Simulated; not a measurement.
# O6Te2, PBE: a self-consistent calculation at fixed positions

Program: an electronic-structure code (development build), plane waves with its own PAW datasets. The cell matches entry 7035629 of the Crystallography Open Database, at 1.047 times its volume per atom.

## Input

Lengths are in Å, energies in eV and positions fractional. Keys for the starting density, mixing and convergence are left out.

```yaml
crystal:
  lattice:
    - [2.354447, -4.392858, 0.0]
    - [0.0, 2.82738, -4.104453]
    - [2.920817, 4.392858, 0.0]
  atoms:
    - { symbol: O, position: [0.892, 0.75, 0.75] }
    - { symbol: O, position: [0.25, 0.392, 0.75] }
    - { symbol: O, position: [0.608, 0.108, 0.75] }
    - { symbol: O, position: [0.108, 0.25, 0.25] }
    - { symbol: O, position: [0.75, 0.608, 0.25] }
    - { symbol: O, position: [0.392, 0.892, 0.25] }
    - { symbol: Te, position: [0.0, 0.0, 0.0] }
    - { symbol: Te, position: [0.5, 0.5, 0.5] }
kpoints:
  mp_grid: { grid: [5, 5, 4], shift: [0.0, 0.0, 0.5] }
magnetization:
  spin_polarized: false
scf:
  occupations: { method: methfessel_paxton, width: 0.1743 }
  lower_state_search: "off"
hamiltonian:
  pseudopotentials: { kind: paw }
  xc: pbe
basis:
  ecutwfc: 420
```

## Result

- Free energy: -17355.7147 eV per cell, -2169.4643 eV per atom (its zero depends on the PAW datasets)
- Energy extrapolated to zero smearing: -17355.7147 eV per cell
- Valence electrons: 68
- k-points at the start of the run: 30
- Spin: not polarised

Electrons near each atom are the smooth valence density's integral over a sphere (radii in Å: O 0.95, Te 1.40). The spheres may overlap, only waves up to 11 Å⁻¹ are summed, and the values aren't ionic charges.

| Atom | Electrons |
|---|---|
| O 1 | 5.76 |
| O 2 | 5.76 |
| O 3 | 5.76 |
| O 4 | 5.76 |
| O 5 | 5.76 |
| O 6 | 5.76 |
| Te 7 | 15.01 |
| Te 8 | 15.01 |

Long-wave Fourier components of the smooth valence density, as its integral over the cell times exp(-iG·r), in electrons:

| h k l | d, Å | Re | Im |
|---|---|---|---|
| 1 -1 0 | 3.618 | 23.2 | 0.00 |
| 0 1 1 | 3.618 | 23.2 | 0.00 |
| 1 0 -1 | 3.618 | 23.2 | 0.00 |
| 1 0 1 | 2.630 | 14.1 | 0.00 |
| 0 1 -1 | 2.630 | 14.1 | 0.00 |
| 1 -1 -2 | 2.630 | 14.1 | 0.00 |
| 2 -1 -1 | 2.492 | 4.15 | 0.00 |
| 1 1 0 | 2.492 | 4.15 | 0.00 |
| 1 -2 -1 | 2.492 | 4.15 | 0.00 |
| 0 0 2 | 2.211 | -6.85 | 0.00 |
| 2 -1 0 | 2.171 | 17.1 | 0.00 |
| 1 1 1 | 2.171 | -17.1 | 0.00 |
| 1 1 -1 | 2.171 | 17.1 | 0.00 |
| 1 -2 0 | 2.171 | -17.1 | 0.00 |

This state isn't known to be the ground state.
